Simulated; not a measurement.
# SrAs4Rh6, BLYP: a self-consistent calculation at fixed positions

Program: an electronic-structure code (development build), plane waves with its own PAW datasets. The cell is disordered. It was generated, and needn't be a real material.

## Input

Lengths are in Å, energies in eV and positions fractional. Keys for the starting density, mixing and convergence are left out.

```yaml
crystal:
  lattice:
    - [5.962656, 0.983952, 0.300438]
    - [-0.090391, 6.09856, -0.188841]
    - [-0.439982, -0.001527, 4.934727]
  atoms:
    - { symbol: Sr, position: [0.241103, 0.007827, 0.249905] }
    - { symbol: As, position: [0.922098, 0.725647, 0.178033] }
    - { symbol: As, position: [0.949745, 0.357837, 0.03549] }
    - { symbol: As, position: [0.273487, 0.562628, 0.04503] }
    - { symbol: Rh, position: [0.918488, 0.488141, 0.56807] }
    - { symbol: Rh, position: [0.492784, 0.482331, 0.467796] }
    - { symbol: Rh, position: [0.078315, 0.840492, 0.735813] }
    - { symbol: As, position: [0.327613, 0.243877, 0.772836] }
    - { symbol: Rh, position: [0.695822, 0.092281, 0.197914] }
    - { symbol: Rh, position: [0.538554, 0.782139, 0.841576] }
    - { symbol: Rh, position: [0.737743, 0.152077, 0.702665] }
kpoints:
  mp_grid: { grid: [3, 3, 4], shift: [0.0, 0.0, 0.0] }
magnetization:
  spin_polarized: false
scf:
  occupations: { method: fermi_dirac, width: 0.0796 }
  lower_state_search: "off"
hamiltonian:
  pseudopotentials: { kind: paw }
  xc: blyp
basis:
  ecutwfc: 420
```

## Result

- Free energy: -61521.9452 eV per cell, -5592.9041 eV per atom (its zero depends on the PAW datasets)
- Energy extrapolated to zero smearing: -61521.8363 eV per cell
- Valence electrons: 172
- k-points at the start of the run: 19
- Spin: not polarised

Electrons near each atom are the smooth valence density's integral over a sphere (radii in Å: Sr 1.40, As 1.40, Rh 1.40). The spheres may overlap, only waves up to 11 Å⁻¹ are summed, and the values aren't ionic charges.

| Atom | Electrons |
|---|---|
| Sr 1 | 8.39 |
| As 2 | 14.62 |
| As 3 | 14.60 |
| As 4 | 14.72 |
| Rh 5 | 16.43 |
| Rh 6 | 16.35 |
| Rh 7 | 16.41 |
| As 8 | 14.39 |
| Rh 9 | 16.43 |
| Rh 10 | 16.24 |
| Rh 11 | 16.56 |

Long-wave Fourier components of the smooth valence density, as its integral over the cell times exp(-iG·r), in electrons:

| h k l | d, Å | Re | Im |
|---|---|---|---|
| 0 1 0 | 6.035 | -11.8 | -1.68 |
| 1 0 0 | 5.982 | 7.21 | 9.83 |
| 0 0 1 | 4.949 | 11.9 | 16.8 |
| 1 1 0 | 4.596 | 5.70 | 18.4 |
| 1 -1 0 | 3.970 | -16.7 | 2.84 |
| 1 0 -1 | 3.879 | -0.26 | -3.61 |
| 0 1 -1 | 3.874 | 5.25 | 3.98 |
| 0 1 1 | 3.782 | 10.8 | 11.4 |
| 1 0 1 | 3.751 | 12.7 | -14.9 |
| 1 1 -1 | 3.446 | -18.7 | 1.68 |
| 1 1 1 | 3.295 | -2.22 | 3.70 |
| 1 -1 -1 | 3.107 | -9.75 | 20.6 |
| 1 -1 1 | 3.087 | -9.47 | 24.3 |
| 0 2 0 | 3.017 | -2.69 | -3.54 |

This state isn't known to be the ground state.
